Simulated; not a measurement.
# F6Ni2, r2SCAN +U: a self-consistent calculation at fixed positions

Program: an electronic-structure code (development build), plane waves with its own PAW datasets. The cell is a known structure type with other elements put in, at an estimated volume. It was generated, and needn't be a real material.

## Input

Lengths are in Å, energies in eV and positions fractional. Keys for the starting density, mixing and convergence are left out.

```yaml
crystal:
  lattice:
    - [2.18479569, -1.59172032, -3.98900403]
    - [0.0, 2.70312904, -3.98900403]
    - [3.12898922, 1.59172032, 3.98900403]
  atoms:
    - { symbol: F, position: [0.917, 0.583, 0.75] }
    - { symbol: F, position: [0.25, 0.917, 0.75] }
    - { symbol: F, position: [0.583, 0.25, 0.75] }
    - { symbol: F, position: [0.083, 0.417, 0.25] }
    - { symbol: F, position: [0.75, 0.083, 0.25] }
    - { symbol: F, position: [0.417, 0.75, 0.25] }
    - { symbol: Ni, position: [0.0, 0.0, 0.0], spin: -3.0 }
    - { symbol: Ni, position: [0.5, 0.5, 0.5], spin: 3.0 }
kpoints:
  mp_grid: { grid: [5, 5, 4], shift: [0.0, 0.0, 0.5] }
magnetization:
  spin_polarized: true
scf:
  occupations: { method: cold, width: 0.1461 }
  lower_state_search: "off"
hamiltonian:
  pseudopotentials: { kind: paw }
  xc: r2scan
  hubbard:
    projectors: all-electron-ortho-atomic
    sites: [{ species: Ni, l: d, u: 3.22, j: 0.6 }]
basis:
  ecutwfc: 500
```

## Result

- Free energy: -16544.9553 eV per cell, -2068.1194 eV per atom (its zero depends on the PAW datasets)
- Valence electrons: 78
- Spin: collinear
- Total spin moment of the cell: about 0.0 μB

Electrons near each atom are the smooth valence density's integral over a sphere (radii in Å: F 0.96, Ni 1.38). The spheres may overlap, only waves up to 11 Å⁻¹ are summed, and the values aren't ionic charges. The spin moments are the program's own, from other spheres that don't overlap.

| Atom | Electrons | Spin moment, μB |
|---|---|---|
| F 1 | 6.70 | 0.00 |
| F 2 | 6.70 | 0.00 |
| F 3 | 6.70 | 0.00 |
| F 4 | 6.70 | 0.00 |
| F 5 | 6.70 | 0.00 |
| F 6 | 6.70 | 0.00 |
| Ni 7 | 17.57 | -2.24 |
| Ni 8 | 17.57 | 2.24 |

Long-wave Fourier components of the smooth valence density, as its integral over the cell times exp(-iG·r), in electrons:

| h k l | d, Å | Re | Im |
|---|---|---|---|
| 0 1 -1 | 3.555 | 28.0 | 0.00 |
| 1 1 0 | 3.555 | 28.0 | 0.00 |
| 1 0 -1 | 3.555 | 28.0 | 0.00 |
| 1 1 -2 | 2.634 | 24.7 | 0.00 |
| 1 0 1 | 2.634 | 24.7 | 0.00 |
| 0 1 1 | 2.634 | 24.7 | 0.00 |
| 2 1 -1 | 2.409 | 9.29 | 0.00 |
| 1 2 -1 | 2.409 | 9.29 | 0.00 |
| 1 -1 0 | 2.409 | 9.29 | 0.00 |
| 0 0 2 | 2.264 | -4.31 | 0.00 |
| 2 1 0 | 2.127 | -22.0 | 0.00 |
| 2 1 -2 | 2.127 | 22.0 | 0.00 |
| 1 2 -2 | 2.127 | -22.0 | 0.00 |
| 1 -1 1 | 2.127 | 22.0 | 0.00 |

This state isn't known to be the ground state.
